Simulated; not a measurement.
# La4Se3Te, r2SCAN: a self-consistent calculation at fixed positions

Program: an electronic-structure code (development build), plane waves with its own PAW datasets. The cell is a crystal's, with a point defect. It was generated, and needn't be a real material.

## Input

Lengths are in Å, energies in eV and positions fractional. Keys for the starting density, mixing and convergence are left out.

```yaml
crystal:
  lattice:
    - [-2.974709, 3.11934, 6.09544]
    - [2.891038, -2.945059, 5.966464]
    - [2.970274, 3.0696, 0.022653]
  atoms:
    - { symbol: La, position: [0.987034, 0.004384, 0.008452] }
    - { symbol: La, position: [0.000622, 0.494605, 0.521851] }
    - { symbol: La, position: [0.480317, 0.991631, 0.493685] }
    - { symbol: La, position: [0.486952, 0.493433, 0.019698] }
    - { symbol: Se, position: [0.245461, 0.230756, 0.992142] }
    - { symbol: Te, position: [0.243372, 0.77252, 0.506127] }
    - { symbol: Se, position: [0.762608, 0.241149, 0.499501] }
    - { symbol: Se, position: [0.74209, 0.733434, 0.982481] }
kpoints:
  mp_grid: { grid: [3, 3, 4], shift: [0.5, 0.5, 0.0] }
magnetization:
  spin_polarized: false
scf:
  occupations: { method: gaussian, width: 0.057 }
  lower_state_search: "off"
hamiltonian:
  pseudopotentials: { kind: paw }
  xc: r2scan
basis:
  ecutwfc: 500
```

## Result

- Free energy: -48503.3960 eV per cell, -6062.9245 eV per atom (its zero depends on the PAW datasets)
- Energy extrapolated to zero smearing: -48503.3924 eV per cell
- Valence electrons: 108
- k-points at the start of the run: 19
- Spin: not polarised

Electrons near each atom are the smooth valence density's integral over a sphere (radii in Å: La 1.40, Se 1.40, Te 1.40). The spheres may overlap, only waves up to 11 Å⁻¹ are summed, and the values aren't ionic charges.

| Atom | Electrons |
|---|---|
| La 1 | 8.33 |
| La 2 | 8.25 |
| La 3 | 8.33 |
| La 4 | 8.26 |
| Se 5 | 15.29 |
| Te 6 | 14.52 |
| Se 7 | 15.27 |
| Se 8 | 15.25 |

Long-wave Fourier components of the smooth valence density, as its integral over the cell times exp(-iG·r), in electrons:

| h k l | d, Å | Re | Im |
|---|---|---|---|
| 1 0 0 | 7.008 | 1.53 | -0.77 |
| 0 1 0 | 6.813 | 3.08 | -0.99 |
| 1 1 0 | 6.029 | -0.27 | -6.32 |
| 0 0 1 | 4.269 | 0.93 | 2.01 |
| 1 -1 0 | 4.215 | 1.29 | -1.61 |
| 1 0 1 | 3.701 | -1.95 | 0.73 |
| 2 1 0 | 3.671 | 0.81 | 2.39 |
| 0 1 -1 | 3.652 | -0.83 | 1.48 |
| 1 0 -1 | 3.594 | -1.24 | -1.94 |
| 1 2 0 | 3.586 | 3.05 | -3.29 |
| 0 1 1 | 3.584 | -3.19 | 0.37 |
| 2 0 0 | 3.504 | -26.5 | 2.01 |
| 1 1 1 | 3.500 | -25.9 | -3.25 |
| 1 1 -1 | 3.468 | -26.7 | 2.54 |

This state isn't known to be the ground state.
